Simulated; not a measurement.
# K4O6Te2, r2SCAN: a self-consistent calculation at fixed positions

Program: an electronic-structure code (development build), plane waves with its own PAW datasets. The cell matches entry 2107217 of the Crystallography Open Database, at 1.027 times its volume per atom.

## Input

Lengths are in Å, energies in eV and positions fractional. Keys for the starting density, mixing and convergence are left out.

```yaml
crystal:
  lattice:
    - [3.167069, 5.485521, 0.0]
    - [-3.167069, 5.485521, 0.0]
    - [0.0, 0.0, 7.131076]
  atoms:
    - { symbol: K, position: [0.0, 0.0, 0.0] }
    - { symbol: O, position: [0.269, 0.1126, 0.2595] }
    - { symbol: O, position: [0.6184, 0.269, 0.2595] }
    - { symbol: O, position: [0.1126, 0.6184, 0.2595] }
    - { symbol: O, position: [0.731, 0.8874, 0.7405] }
    - { symbol: O, position: [0.3816, 0.731, 0.7405] }
    - { symbol: O, position: [0.8874, 0.3816, 0.7405] }
    - { symbol: K, position: [0.3333, 0.3334, 0.6246] }
    - { symbol: K, position: [0.6667, 0.6666, 0.3754] }
    - { symbol: Te, position: [0.3333, 0.3334, 0.14428] }
    - { symbol: Te, position: [0.6667, 0.6666, 0.85572] }
    - { symbol: K, position: [0.0, 0.0, 0.5] }
kpoints:
  mp_grid: { grid: [4, 4, 3], shift: [0.0, 0.0, 0.0] }
magnetization:
  spin_polarized: false
scf:
  occupations: { method: gaussian, width: 0.0286 }
  lower_state_search: "off"
hamiltonian:
  pseudopotentials: { kind: paw }
  xc: r2scan
basis:
  ecutwfc: 500
```

## Result

- Free energy: -23574.9673 eV per cell, -1964.5806 eV per atom (its zero depends on the PAW datasets)
- Energy extrapolated to zero smearing: -23574.9673 eV per cell
- Valence electrons: 104
- k-points at the start of the run: 26
- Spin: not polarised

Electrons near each atom are the smooth valence density's integral over a sphere (radii in Å: K 1.40, O 0.95, Te 1.40). The spheres may overlap, only waves up to 11 Å⁻¹ are summed, and the values aren't ionic charges.

| Atom | Electrons |
|---|---|
| K 1 | 7.85 |
| O 2 | 5.74 |
| O 3 | 5.74 |
| O 4 | 5.74 |
| O 5 | 5.74 |
| O 6 | 5.74 |
| O 7 | 5.74 |
| K 8 | 7.83 |
| K 9 | 7.83 |
| Te 10 | 15.09 |
| Te 11 | 15.09 |
| K 12 | 7.85 |

Long-wave Fourier components of the smooth valence density, as its integral over the cell times exp(-iG·r), in electrons:

| h k l | d, Å | Re | Im |
|---|---|---|---|
| 0 0 1 | 7.131 | 4.16 | 0.00 |
| 1 0 0 | 5.486 | -6.79 | 0.00 |
| 0 1 0 | 5.486 | -6.81 | 0.00 |
| 1 1 0 | 5.486 | -6.79 | 0.00 |
| 1 0 1 | 4.348 | -21.0 | 0.00 |
| 1 0 -1 | 4.348 | 15.8 | 0.00 |
| 0 1 1 | 4.348 | -21.0 | 0.00 |
| 0 1 -1 | 4.348 | 15.8 | 0.00 |
| 1 1 1 | 4.348 | 15.8 | 0.00 |
| 1 1 -1 | 4.348 | -21.0 | 0.00 |
| 0 0 2 | 3.566 | -23.1 | 0.00 |
| 1 -1 0 | 3.167 | 30.8 | 0.00 |
| 2 1 0 | 3.167 | 30.8 | 0.00 |
| 1 2 0 | 3.167 | 30.8 | 0.00 |

This state isn't known to be the ground state.
